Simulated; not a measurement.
# Se4Zr2Na2, r2SCAN: a self-consistent calculation at fixed positions

Program: an electronic-structure code (development build), plane waves with its own PAW datasets. The cell is a known structure type with other elements put in, then strained and with its atoms displaced. It was generated, and needn't be a real material.

## Input

Lengths are in Å, energies in eV and positions fractional. Keys for the starting density, mixing and convergence are left out.

```yaml
crystal:
  lattice:
    - [1.662255, 2.855701, 0.074964]
    - [-1.814164, 2.943406, 0.051439]
    - [0.103993, 0.322609, 14.695169]
  atoms:
    - { symbol: Se, position: [0.372167, 0.307284, 0.120113] }
    - { symbol: Se, position: [0.678405, 0.625647, 0.651752] }
    - { symbol: Se, position: [0.377407, 0.276791, 0.348009] }
    - { symbol: Se, position: [0.670217, 0.600731, 0.852407] }
    - { symbol: Zr, position: [0.009462, 0.049971, 0.249341] }
    - { symbol: Zr, position: [0.978095, 0.003428, 0.7577] }
    - { symbol: Na, position: [0.956906, 0.001155, 0.013277] }
    - { symbol: Na, position: [0.988662, 0.082448, 0.499727] }
kpoints:
  mp_grid: { grid: [6, 6, 2], shift: [0.0, 0.0, 0.5] }
magnetization:
  spin_polarized: false
scf:
  occupations: { method: fermi_dirac, width: 0.0239 }
  lower_state_search: "off"
hamiltonian:
  pseudopotentials: { kind: paw }
  xc: r2scan
basis:
  ecutwfc: 500
```

## Result

- Free energy: -33285.9019 eV per cell, -4160.7377 eV per atom (its zero depends on the PAW datasets)
- Energy extrapolated to zero smearing: -33285.8951 eV per cell
- Valence electrons: 106
- k-points at the start of the run: 36
- Spin: not polarised

Electrons near each atom are the smooth valence density's integral over a sphere (radii in Å: Se 1.40, Zr 1.40, Na 1.40). The spheres may overlap, only waves up to 11 Å⁻¹ are summed, and the values aren't ionic charges.

| Atom | Electrons |
|---|---|
| Se 1 | 15.41 |
| Se 2 | 15.49 |
| Se 3 | 15.67 |
| Se 4 | 15.64 |
| Zr 5 | 10.53 |
| Zr 6 | 10.76 |
| Na 7 | 8.65 |
| Na 8 | 8.33 |

Long-wave Fourier components of the smooth valence density, as its integral over the cell times exp(-iG·r), in electrons:

| h k l | d, Å | Re | Im |
|---|---|---|---|
| 0 0 1 | 14.683 | 3.30 | 1.03 |
| 0 0 2 | 7.342 | -17.4 | -1.09 |
| 0 0 3 | 4.894 | 3.16 | -7.60 |
| 0 0 4 | 3.671 | -13.5 | -11.8 |
| 0 1 0 | 3.049 | 1.89 | -12.3 |
| 0 1 1 | 2.991 | -30.5 | -8.09 |
| 0 1 -1 | 2.979 | 27.6 | 10.9 |
| 0 0 5 | 2.937 | -9.88 | -7.25 |
| 1 0 0 | 2.912 | -0.68 | 6.62 |
| 1 1 0 | 2.895 | 7.62 | -4.80 |
| 1 0 1 | 2.876 | -28.9 | 2.94 |
| 1 1 1 | 2.864 | 29.8 | 9.89 |
| 1 0 -1 | 2.837 | 26.0 | -2.80 |
| 0 1 2 | 2.825 | 7.48 | -2.48 |

This state isn't known to be the ground state.
